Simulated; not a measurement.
# Y2Si4Pt4, a composed functional: a self-consistent calculation at fixed positions

Program: an electronic-structure code (development build), plane waves with its own PAW datasets. The cell is strained, with displaced atoms. It was generated, and needn't be a real material.

## Input

Lengths are in Å, energies in eV and positions fractional. Keys for the starting density, mixing and convergence are left out.

```yaml
crystal:
  lattice:
    - [-2.028203, 6.249518, 4.666615]
    - [4.142166, -0.053953, 0.104982]
    - [1.920297, 2.076397, -4.703746]
  atoms:
    - { symbol: "Y", position: [0.996872, 0.987364, 0.024269] }
    - { symbol: "Y", position: [0.484463, 0.979714, 0.500846] }
    - { symbol: Si, position: [0.176148, 0.373166, 0.424969] }
    - { symbol: Si, position: [0.683205, 0.34893, 0.908242] }
    - { symbol: Si, position: [0.308231, 0.604457, 0.064406] }
    - { symbol: Si, position: [0.818862, 0.636086, 0.568056] }
    - { symbol: Pt, position: [0.400809, 0.259297, 0.865263] }
    - { symbol: Pt, position: [0.876217, 0.271793, 0.394801] }
    - { symbol: Pt, position: [0.126282, 0.711877, 0.641773] }
    - { symbol: Pt, position: [0.636323, 0.769196, 0.148942] }
kpoints:
  mp_grid: { grid: [3, 5, 4], shift: [0.5, 0.5, 0.0] }
magnetization:
  spin_polarized: false
scf:
  occupations: { method: gaussian, width: 0.1013 }
  lower_state_search: "off"
hamiltonian:
  pseudopotentials: { kind: paw }
  xc: { exchange: r2scan, correlation: pbesol }
basis:
  ecutwfc: 500
```

## Result

- Free energy: -60508.6358 eV per cell, -6050.8636 eV per atom (its zero depends on the PAW datasets)
- Energy extrapolated to zero smearing: -60508.6234 eV per cell
- Valence electrons: 110
- k-points at the start of the run: 31
- Spin: not polarised

Electrons near each atom are the smooth valence density's integral over a sphere (radii in Å: Y 1.40, Si 1.40, Pt 1.40). The spheres may overlap, only waves up to 11 Å⁻¹ are summed, and the values aren't ionic charges.

| Atom | Electrons |
|---|---|
| Y 1 | 8.87 |
| Y 2 | 8.89 |
| Si 3 | 4.10 |
| Si 4 | 4.22 |
| Si 5 | 3.96 |
| Si 6 | 4.38 |
| Pt 7 | 17.46 |
| Pt 8 | 17.49 |
| Pt 9 | 17.51 |
| Pt 10 | 17.39 |

Long-wave Fourier components of the smooth valence density, as its integral over the cell times exp(-iG·r), in electrons:

| h k l | d, Å | Re | Im |
|---|---|---|---|
| 1 0 0 | 7.599 | -0.51 | 1.89 |
| 0 0 1 | 5.055 | -2.65 | 0.72 |
| 1 0 -1 | 4.742 | -41.7 | 1.09 |
| 0 1 0 | 3.865 | 4.03 | 0.76 |
| 1 0 1 | 3.822 | 8.75 | -0.93 |
| 2 0 0 | 3.800 | 10.5 | 0.80 |
| 1 -1 -1 | 3.723 | 7.96 | 1.18 |
| 1 -1 0 | 3.708 | -4.61 | 0.84 |
| 0 1 1 | 3.573 | 6.10 | -3.27 |
| 2 0 -1 | 3.442 | 2.80 | -5.49 |
| 1 1 0 | 3.232 | -2.80 | 3.69 |
| 2 -1 -1 | 3.153 | 6.82 | 1.89 |
| 2 -1 0 | 2.972 | -28.0 | 4.65 |
| 1 1 1 | 2.897 | -27.5 | 8.22 |

This state isn't known to be the ground state.
